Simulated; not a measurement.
# Bi2O9SrTa2, RPBE: a self-consistent calculation at fixed positions

Program: an electronic-structure code (development build), plane waves with its own PAW datasets. The cell matches entry 1531920 of the Crystallography Open Database, at 1.039 times its volume per atom.

## Input

Lengths are in Å, energies in eV and positions fractional. Keys for the starting density, mixing and convergence are left out.

```yaml
crystal:
  lattice:
    - [-1.98872117, 1.98872117, 12.73247457]
    - [1.98872117, -1.98872117, 12.73247457]
    - [1.98872117, 1.98872117, -12.73247457]
  atoms:
    - { symbol: Bi, position: [0.2007, 0.2007, 0.0] }
    - { symbol: Bi, position: [0.7993, 0.7993, 0.0] }
    - { symbol: O, position: [0.5, 0.5, 0.0] }
    - { symbol: O, position: [0.3479, 0.3479, 0.0] }
    - { symbol: O, position: [0.6521, 0.6521, 0.0] }
    - { symbol: Sr, position: [0.0, 0.0, 0.0] }
    - { symbol: O, position: [0.75, 0.25, 0.5] }
    - { symbol: O, position: [0.25, 0.75, 0.5] }
    - { symbol: O, position: [0.5756, 0.0756, 0.5] }
    - { symbol: O, position: [0.0756, 0.5756, 0.5] }
    - { symbol: O, position: [0.4244, 0.9244, 0.5] }
    - { symbol: O, position: [0.9244, 0.4244, 0.5] }
    - { symbol: Ta, position: [0.414, 0.414, 0.0] }
    - { symbol: Ta, position: [0.586, 0.586, 0.0] }
kpoints:
  mp_grid: { grid: [5, 5, 6], shift: [0.0, 0.0, 0.5] }
magnetization:
  spin_polarized: false
scf:
  occupations: { method: fermi_dirac }
  lower_state_search: "off"
hamiltonian:
  pseudopotentials: { kind: paw }
  xc: rpbe
basis:
  ecutwfc: 420
```

## Result

- Free energy: -53396.0576 eV per cell, -3814.0041 eV per atom (its zero depends on the PAW datasets)
- Energy extrapolated to zero smearing: -53396.0435 eV per cell
- Valence electrons: 120
- k-points at the start of the run: 45
- Spin: not polarised

Electrons near each atom are the smooth valence density's integral over a sphere (radii in Å: Bi 1.40, O 0.95, Sr 1.40, Ta 1.40). The spheres may overlap, only waves up to 11 Å⁻¹ are summed, and the values aren't ionic charges.

| Atom | Electrons |
|---|---|
| Bi 1 | 12.49 |
| Bi 2 | 12.49 |
| O 3 | 5.70 |
| O 4 | 5.88 |
| O 5 | 5.88 |
| Sr 6 | 8.03 |
| O 7 | 5.63 |
| O 8 | 5.63 |
| O 9 | 5.79 |
| O 10 | 5.79 |
| O 11 | 5.79 |
| O 12 | 5.79 |
| Ta 13 | 12.39 |
| Ta 14 | 12.39 |

Long-wave Fourier components of the smooth valence density, as its integral over the cell times exp(-iG·r), in electrons:

| h k l | d, Å | Re | Im |
|---|---|---|---|
| 1 1 -1 | 12.732 | 1.91 | 0.00 |
| 2 2 -2 | 6.366 | 5.07 | 0.00 |
| 3 3 -3 | 4.244 | -21.5 | 0.00 |
| 0 1 0 | 3.930 | -13.3 | 0.00 |
| 0 1 -1 | 3.930 | -13.3 | 0.00 |
| 1 0 0 | 3.930 | -13.3 | 0.00 |
| 1 0 -1 | 3.930 | -13.3 | 0.00 |
| 1 2 -1 | 3.602 | -3.71 | 0.00 |
| 1 2 -2 | 3.602 | -3.71 | 0.00 |
| 2 1 -1 | 3.602 | -3.71 | 0.00 |
| 2 1 -2 | 3.602 | -3.71 | 0.00 |
| 4 4 -4 | 3.183 | -12.1 | 0.00 |
| 2 3 -2 | 3.135 | 28.0 | 0.00 |
| 2 3 -3 | 3.135 | 28.0 | 0.00 |

This state isn't known to be the ground state.
